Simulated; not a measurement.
# MoCl6K2, a composed functional: a self-consistent calculation at fixed positions

Program: an electronic-structure code (development build), plane waves with its own PAW datasets. The cell is a slab in vacuum. It was generated, and needn't be a real material.

## Input

Lengths are in Å, energies in eV and positions fractional. Keys for the starting density, mixing and convergence are left out.

```yaml
crystal:
  lattice:
    - [7.079685, 0.0, 0.0]
    - [3.493199, -6.229085, 0.0]
    - [0.0, 0.0, 19.90453961]
  atoms:
    - { symbol: Mo, position: [0.183767, 0.14565, 0.4974372] }
    - { symbol: Cl, position: [0.323817, 0.325668, 0.44596275] }
    - { symbol: Cl, position: [0.480897, 0.022975, 0.56849223] }
    - { symbol: Cl, position: [0.047401, 0.983023, 0.56836686] }
    - { symbol: Cl, position: [0.86872, 0.290666, 0.4363834] }
    - { symbol: Cl, position: [0.999159, 0.471466, 0.56091568] }
    - { symbol: Cl, position: [0.324513, 0.868154, 0.42703826] }
    - { symbol: K, position: [0.459784, 0.545949, 0.57296174] }
    - { symbol: K, position: [0.862126, 0.841612, 0.42949897] }
kpoints:
  mp_grid: { grid: [3, 3, 1], shift: [0.0, 0.5, 0.0] }
magnetization:
  spin_polarized: false
scf:
  occupations: { method: fermi_dirac }
  lower_state_search: "off"
hamiltonian:
  pseudopotentials: { kind: paw }
  xc:
    exchange: { pbe: { weight: 1.0, kappa: 0.497, mu: 0.2092 } }
    correlation: pbesol
efield:
  axis: 3
  dipole_correction: true
basis:
  ecutwfc: 420
```

## Result

- Free energy: -14488.3928 eV per cell, -1609.8214 eV per atom (its zero depends on the PAW datasets)
- Energy extrapolated to zero smearing: -14488.2252 eV per cell
- Valence electrons: 74
- k-points at the start of the run: 5
- Spin: not polarised

Electrons near each atom are the smooth valence density's integral over a sphere (radii in Å: Mo 1.40, Cl 1.28, K 1.40). The spheres may overlap, only waves up to 11 Å⁻¹ are summed, and the values aren't ionic charges.

| Atom | Electrons |
|---|---|
| Mo 1 | 13.01 |
| Cl 2 | 6.32 |
| Cl 3 | 6.25 |
| Cl 4 | 6.27 |
| Cl 5 | 6.27 |
| Cl 6 | 6.24 |
| Cl 7 | 6.31 |
| K 8 | 7.78 |
| K 9 | 7.77 |

Long-wave Fourier components of the smooth valence density, as its integral over the cell times exp(-iG·r), in electrons:

| h k l | d, Å | Re | Im |
|---|---|---|---|
| 0 0 1 | 19.904 | -67.7 | 0.22 |
| 0 0 2 | 9.952 | 50.6 | -0.26 |
| 0 0 3 | 6.635 | -28.0 | -0.01 |
| 0 1 0 | 6.229 | 9.94 | -9.12 |
| 1 0 0 | 6.175 | 6.93 | -15.8 |
| 1 1 0 | 6.135 | -4.59 | -11.5 |
| 0 1 1 | 5.945 | -9.40 | 6.91 |
| 0 1 -1 | 5.945 | -9.23 | 11.7 |
| 1 0 1 | 5.898 | -5.19 | 12.6 |
| 1 0 -1 | 5.898 | -8.36 | 17.6 |
| 1 1 1 | 5.863 | 5.79 | 11.9 |
| 1 1 -1 | 5.863 | 3.95 | 10.1 |
| 0 1 2 | 5.280 | 7.98 | -5.61 |
| 0 1 -2 | 5.280 | 7.34 | -14.0 |

This state isn't known to be the ground state.
